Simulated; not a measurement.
# CPrNd2In, r2SCAN: a self-consistent calculation at fixed positions

Program: an electronic-structure code (development build), plane waves with its own PAW datasets. The cell is a crystal's, with a point defect. It was generated, and needn't be a real material.

## Input

Lengths are in Å, energies in eV and positions fractional. Keys for the starting density, mixing and convergence are left out.

```yaml
crystal:
  lattice:
    - [5.141622, 0.131044, 0.105032]
    - [0.131044, 4.865915, -0.002269]
    - [0.105032, -0.002269, 5.078265]
  atoms:
    - { symbol: C, position: [0.491432, 0.476263, 0.499678] }
    - { symbol: Pr, position: [0.516637, 0.500636, 0.990126] }
    - { symbol: Nd, position: [0.980615, 0.503465, 0.499011] }
    - { symbol: Nd, position: [0.495401, 0.998408, 0.500106] }
    - { symbol: In, position: [0.977608, 0.97469, 0.991141] }
kpoints:
  mp_grid: { grid: [4, 4, 4], shift: [0.0, 0.0, 0.0] }
magnetization:
  spin_polarized: false
scf:
  occupations: { method: fermi_dirac }
  lower_state_search: standard
hamiltonian:
  pseudopotentials: { kind: paw }
  xc: r2scan
basis:
  ecutwfc: 500
```

## Result

- Free energy: -27498.1609 eV per cell, -5499.6322 eV per atom (its zero depends on the PAW datasets)
- Energy extrapolated to zero smearing: -27497.7630 eV per cell
- Valence electrons: 58
- k-points at the start of the run: 36
- Spin: not polarised

Electrons near each atom are the smooth valence density's integral over a sphere (radii in Å: C 1.06, Pr 1.40, Nd 1.40, In 1.40). The spheres may overlap, only waves up to 11 Å⁻¹ are summed, and the values aren't ionic charges.

| Atom | Electrons |
|---|---|
| C 1 | 3.75 |
| Pr 2 | 10.45 |
| Nd 3 | 11.56 |
| Nd 4 | 11.64 |
| In 5 | 11.50 |

Long-wave Fourier components of the smooth valence density, as its integral over the cell times exp(-iG·r), in electrons:

| h k l | d, Å | Re | Im |
|---|---|---|---|
| 1 0 0 | 5.133 | -2.36 | 3.28 |
| 0 0 1 | 5.075 | -4.27 | 1.12 |
| 0 1 0 | 4.861 | -2.16 | 1.49 |
| 1 0 1 | 3.686 | 4.72 | 1.37 |
| 1 1 0 | 3.626 | 2.32 | 1.35 |
| 1 0 -1 | 3.537 | 4.88 | 1.33 |
| 0 1 -1 | 3.515 | 4.68 | 1.49 |
| 0 1 1 | 3.506 | 4.53 | 1.69 |
| 1 -1 0 | 3.441 | 2.77 | -2.33 |
| 1 1 1 | 2.989 | 23.1 | 2.79 |
| 1 1 -1 | 2.913 | 22.5 | 1.22 |
| 1 -1 1 | 2.888 | 22.4 | 1.36 |
| 1 -1 -1 | 2.810 | 21.6 | -0.17 |
| 2 0 0 | 2.567 | 22.7 | 2.62 |

This state isn't known to be the ground state.
